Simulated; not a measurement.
# I2O4Sr2Bi2, PBE: a self-consistent calculation at fixed positions

Program: an electronic-structure code (development build), plane waves with its own PAW datasets. The cell is a slab in vacuum. It was generated, and needn't be a real material.

## Input

Lengths are in Å, energies in eV and positions fractional. Keys for the starting density, mixing and convergence are left out.

```yaml
crystal:
  lattice:
    - [5.977075, 0.0, 0.0]
    - [2.994258, 6.847517, 0.0]
    - [0.0, 0.0, 17.904722]
  atoms:
    - { symbol: I, position: [0.754734, 0.496766, 0.204259] }
    - { symbol: I, position: [0.291369, 0.468584, 0.045746] }
    - { symbol: O, position: [0.256379, 0.992115, 0.283196] }
    - { symbol: O, position: [0.736978, 0.981974, 0.110667] }
    - { symbol: O, position: [0.693236, 0.987961, 0.28678] }
    - { symbol: O, position: [0.203511, 0.005944, 0.115819] }
    - { symbol: Sr, position: [0.405589, 0.190088, 0.187601] }
    - { symbol: Sr, position: [0.581669, 0.818846, 0.045964] }
    - { symbol: Bi, position: [0.044816, 0.849564, 0.208655] }
    - { symbol: Bi, position: [0.911924, 0.136867, 0.037181] }
kpoints:
  mp_grid: { grid: [4, 3, 1], shift: [0.0, 0.5, 0.0] }
magnetization:
  spin_polarized: false
scf:
  occupations: { method: fermi_dirac }
  lower_state_search: "off"
hamiltonian:
  pseudopotentials: { kind: paw }
  xc: pbe
basis:
  ecutwfc: 420
```

## Result

- Free energy: -49177.4114 eV per cell, -4917.7411 eV per atom (its zero depends on the PAW datasets)
- Energy extrapolated to zero smearing: -49177.2903 eV per cell
- Valence electrons: 108
- k-points at the start of the run: 7
- Spin: not polarised

Electrons near each atom are the smooth valence density's integral over a sphere (radii in Å: I 1.40, O 0.95, Sr 1.40, Bi 1.40). The spheres may overlap, only waves up to 11 Å⁻¹ are summed, and the values aren't ionic charges.

| Atom | Electrons |
|---|---|
| I 1 | 15.06 |
| I 2 | 15.11 |
| O 3 | 5.33 |
| O 4 | 5.67 |
| O 5 | 5.34 |
| O 6 | 5.62 |
| Sr 7 | 8.08 |
| Sr 8 | 8.14 |
| Bi 9 | 12.55 |
| Bi 10 | 12.75 |

Long-wave Fourier components of the smooth valence density, as its integral over the cell times exp(-iG·r), in electrons:

| h k l | d, Å | Re | Im |
|---|---|---|---|
| 0 0 1 | 17.905 | 57.9 | -69.6 |
| 0 0 2 | 8.952 | -7.42 | -47.9 |
| 0 1 0 | 6.848 | 15.3 | -1.77 |
| 0 1 1 | 6.396 | 4.53 | -18.3 |
| 0 1 -1 | 6.396 | -0.84 | 7.56 |
| 0 0 3 | 5.968 | -2.04 | -4.75 |
| 1 1 0 | 5.480 | 7.35 | 3.11 |
| 1 0 0 | 5.476 | 4.58 | 2.77 |
| 0 1 2 | 5.439 | -8.84 | -9.83 |
| 0 1 -2 | 5.439 | -4.77 | -7.19 |
| 1 1 1 | 5.240 | 5.26 | 3.54 |
| 1 1 -1 | 5.240 | 8.54 | 7.95 |
| 1 0 1 | 5.237 | 7.21 | -5.59 |
| 1 0 -1 | 5.237 | -2.77 | 1.65 |

This state isn't known to be the ground state.
